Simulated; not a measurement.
# Sn2Mn2F12, r2SCAN: a self-consistent calculation at fixed positions

Program: an electronic-structure code (development build), plane waves with its own PAW datasets. The cell is a slab in vacuum. It was generated, and needn't be a real material.

## Input

Lengths are in Å, energies in eV and positions fractional. Keys for the starting density, mixing and convergence are left out.

```yaml
crystal:
  lattice:
    - [5.3439, 0.0, 0.0]
    - [-0.238977, 5.488448, 0.0]
    - [0.0, 0.0, 23.97315819]
  atoms:
    - { symbol: Sn, position: [0.676691, 0.718132, 0.43723779] }
    - { symbol: Sn, position: [0.164251, 0.185404, 0.59362022] }
    - { symbol: Mn, position: [0.180055, 0.202918, 0.43808684] }
    - { symbol: Mn, position: [0.624558, 0.766432, 0.59381819] }
    - { symbol: F, position: [0.358451, 0.880444, 0.48834034] }
    - { symbol: F, position: [0.822754, 0.353769, 0.64543679] }
    - { symbol: F, position: [0.354731, 0.204755, 0.35456321] }
    - { symbol: F, position: [0.816295, 0.737, 0.51071039] }
    - { symbol: F, position: [0.777349, 0.006559, 0.42818988] }
    - { symbol: F, position: [0.265211, 0.548225, 0.56602171] }
    - { symbol: F, position: [0.03852, 0.542343, 0.41032101] }
    - { symbol: F, position: [0.463898, 0.061943, 0.57114828] }
    - { symbol: F, position: [0.4724, 0.689242, 0.3858942] }
    - { symbol: F, position: [0.955666, 0.172504, 0.53509495] }
    - { symbol: F, position: [0.508065, 0.295644, 0.47466037] }
    - { symbol: F, position: [0.023414, 0.838798, 0.63240706] }
kpoints:
  mp_grid: { grid: [4, 4, 1], shift: [0.5, 0.0, 0.0] }
magnetization:
  spin_polarized: false
scf:
  occupations: { method: gaussian, width: 0.0114 }
  lower_state_search: "off"
hamiltonian:
  pseudopotentials: { kind: paw }
  xc: r2scan
efield:
  axis: 3
  dipole_correction: true
basis:
  ecutwfc: 500
```

## Result

- Free energy: -29589.8549 eV per cell, -1849.3659 eV per atom (its zero depends on the PAW datasets)
- Energy extrapolated to zero smearing: -29589.8525 eV per cell
- Valence electrons: 142
- k-points at the start of the run: 8
- Spin: not polarised

Electrons near each atom are the smooth valence density's integral over a sphere (radii in Å: Sn 1.40, Mn 1.40, F 0.96). The spheres may overlap, only waves up to 11 Å⁻¹ are summed, and the values aren't ionic charges.

| Atom | Electrons |
|---|---|
| Sn 1 | 14.05 |
| Sn 2 | 12.73 |
| Mn 3 | 13.73 |
| Mn 4 | 13.82 |
| F 5 | 6.68 |
| F 6 | 6.60 |
| F 7 | 6.54 |
| F 8 | 6.76 |
| F 9 | 6.95 |
| F 10 | 6.66 |
| F 11 | 6.65 |
| F 12 | 6.81 |
| F 13 | 6.92 |
| F 14 | 6.81 |
| F 15 | 6.65 |
| F 16 | 6.64 |

Long-wave Fourier components of the smooth valence density, as its integral over the cell times exp(-iG·r), in electrons:

| h k l | d, Å | Re | Im |
|---|---|---|---|
| 0 0 1 | 23.973 | -121 | 4.92 |
| 0 0 2 | 11.987 | 69.7 | -5.60 |
| 0 0 3 | 7.991 | -12.4 | 0.67 |
| 0 0 4 | 5.993 | -27.1 | 7.55 |
| 0 1 0 | 5.488 | 11.5 | 1.09 |
| 0 1 1 | 5.350 | -12.6 | 1.27 |
| 0 1 -1 | 5.350 | -9.22 | -5.27 |
| 1 0 0 | 5.339 | -5.17 | -3.65 |
| 1 0 1 | 5.211 | -0.01 | 11.5 |
| 1 0 -1 | 5.211 | 10.5 | -5.69 |
| 0 1 2 | 4.990 | 11.1 | -2.76 |
| 0 1 -2 | 4.990 | 7.23 | 9.24 |
| 1 0 2 | 4.877 | -0.59 | -10.6 |
| 1 0 -2 | 4.877 | -9.67 | 8.73 |

This state isn't known to be the ground state.
